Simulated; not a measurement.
# NiZrF6, r2SCAN: a self-consistent calculation at fixed positions

Program: an electronic-structure code (development build), plane waves with its own PAW datasets. The cell is a known structure type with other elements put in, then strained and with its atoms displaced. It was generated, and needn't be a real material.

## Input

Lengths are in Å, energies in eV and positions fractional. Keys for the starting density, mixing and convergence are left out.

```yaml
crystal:
  lattice:
    - [-0.03705, 3.990926, 3.875954]
    - [4.002476, -0.012497, 3.851401]
    - [3.999651, 3.963548, -0.009672]
  atoms:
    - { symbol: Ni, position: [0.001637, 0.015718, 0.999134] }
    - { symbol: Zr, position: [0.477362, 0.5114, 0.516242] }
    - { symbol: F, position: [0.74673, 0.236382, 0.247523] }
    - { symbol: F, position: [0.245995, 0.74244, 0.259966] }
    - { symbol: F, position: [0.257617, 0.746333, 0.741359] }
    - { symbol: F, position: [0.755064, 0.245345, 0.736608] }
    - { symbol: F, position: [0.243803, 0.244583, 0.75492] }
    - { symbol: F, position: [0.740799, 0.716875, 0.250398] }
kpoints:
  mp_grid: { grid: [4, 4, 4], shift: [0.5, 0.0, 0.5] }
magnetization:
  spin_polarized: false
scf:
  occupations: { method: fermi_dirac }
  lower_state_search: "off"
hamiltonian:
  pseudopotentials: { kind: paw }
  xc: r2scan
basis:
  ecutwfc: 500
```

## Result

- Free energy: -14905.2150 eV per cell, -1863.1519 eV per atom (its zero depends on the PAW datasets)
- Energy extrapolated to zero smearing: -14905.0948 eV per cell
- Valence electrons: 72
- k-points at the start of the run: 32
- Spin: not polarised

Electrons near each atom are the smooth valence density's integral over a sphere (radii in Å: Ni 1.38, Zr 1.40, F 0.96). The spheres may overlap, only waves up to 11 Å⁻¹ are summed, and the values aren't ionic charges.

| Atom | Electrons |
|---|---|
| Ni 1 | 17.75 |
| Zr 2 | 11.08 |
| F 3 | 6.76 |
| F 4 | 6.80 |
| F 5 | 6.83 |
| F 6 | 6.78 |
| F 7 | 6.85 |
| F 8 | 6.84 |

Long-wave Fourier components of the smooth valence density, as its integral over the cell times exp(-iG·r), in electrons:

| h k l | d, Å | Re | Im |
|---|---|---|---|
| 1 0 0 | 4.601 | 7.16 | -1.23 |
| 0 1 0 | 4.563 | 6.40 | -1.13 |
| 0 0 1 | 4.560 | 6.31 | 0.83 |
| 1 1 1 | 4.545 | 5.93 | -1.57 |
| 0 1 1 | 4.019 | 34.4 | -1.91 |
| 1 0 1 | 3.983 | 34.6 | 0.79 |
| 1 1 0 | 3.868 | 34.4 | -2.24 |
| 1 -1 0 | 2.843 | 7.65 | 2.77 |
| 1 1 2 | 2.815 | 7.67 | -2.39 |
| 1 0 -1 | 2.799 | 7.60 | 0.80 |
| 2 1 1 | 2.780 | 7.84 | -2.79 |
| 1 2 1 | 2.775 | 8.12 | -6.49 |
| 0 1 -1 | 2.770 | 7.78 | -2.74 |
| 1 -1 -1 | 2.426 | 9.71 | -0.56 |

This state isn't known to be the ground state.
